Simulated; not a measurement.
# Pu2O2I2, r2SCANh: a self-consistent calculation at fixed positions

Program: an electronic-structure code (development build), plane waves with its own PAW datasets. The cell matches entry 9009180 of the Crystallography Open Database, at 1.014 times its volume per atom.

## Input

Lengths are in Å, energies in eV and positions fractional. Keys for the starting density, mixing and convergence are left out.

```yaml
crystal:
  lattice:
    - [4.06144169, 0.0, 0.0]
    - [0.0, 4.06144169, 0.0]
    - [0.0, 0.0, 9.21310214]
  atoms:
    - { symbol: Pu, position: [0.0, 0.5, 0.13], spin: 5.0 }
    - { symbol: Pu, position: [0.5, 0.0, 0.87], spin: 5.0 }
    - { symbol: O, position: [0.0, 0.0, 0.0], spin: 0.0 }
    - { symbol: O, position: [0.5, 0.5, 0.0], spin: 0.0 }
    - { symbol: I, position: [0.0, 0.5, 0.67], spin: 0.0 }
    - { symbol: I, position: [0.5, 0.0, 0.33], spin: 0.0 }
kpoints:
  mp_grid: { grid: [5, 5, 2], shift: [0, 0, 0] }
magnetization:
  spin_polarized: true
scf:
  occupations: { method: fermi_dirac }
hamiltonian:
  pseudopotentials: { kind: paw }
  xc: r2scanh
basis:
  ecutwfc: 500
```

## Result

- Free energy: -46356.4411 eV per cell, -7726.0735 eV per atom (its zero depends on the PAW datasets)
- Energy extrapolated to zero smearing: -46356.4410 eV per cell
- Valence electrons: 78
- k-points at the start of the run: 12
- Spin: collinear
- Total spin moment of the cell: about 10.0 μB

Electrons near each atom are the smooth valence density's integral over a sphere (radii in Å: Pu 1.40, O 0.95, I 1.40). The spheres may overlap, only waves up to 11 Å⁻¹ are summed, and the values aren't ionic charges. The spin moments are the program's own, from other spheres that don't overlap.

| Atom | Electrons | Spin moment, μB |
|---|---|---|
| Pu 1 | 13.19 | 4.43 |
| Pu 2 | 13.19 | 4.43 |
| O 3 | 5.77 | -0.04 |
| O 4 | 5.77 | -0.04 |
| I 5 | 15.16 | -0.01 |
| I 6 | 15.16 | -0.01 |

Long-wave Fourier components of the smooth valence density, as the integral over the cell of the density times exp(-iG·r), in electrons:

| h k l | d, Å | Re | Im |
|---|---|---|---|
| 0 0 1 | 9.213 | 16.1 | 0.00 |
| 0 0 2 | 4.607 | -4.81 | 0.00 |
| 0 1 1 | 3.716 | -0.03 | -7.23 |
| 0 1 -1 | 3.716 | 0.03 | 7.23 |
| 1 0 1 | 3.716 | 0.00 | 7.27 |
| 1 0 -1 | 3.716 | 0.00 | -7.27 |
| 0 0 3 | 3.071 | 18.0 | 0.00 |
| 0 1 2 | 3.046 | -0.04 | 32.5 |
| 0 1 -2 | 3.046 | 0.04 | -32.5 |
| 1 0 2 | 3.046 | 0.00 | -32.5 |
| 1 0 -2 | 3.046 | 0.00 | 32.5 |
| 1 1 0 | 2.872 | -24.7 | -0.05 |
| 1 -1 0 | 2.872 | -24.7 | 0.05 |
| 1 1 1 | 2.742 | 8.44 | -0.03 |

This state isn't known to be the ground state. An open f shell has many self-consistent states, and a run often ends in a higher one.
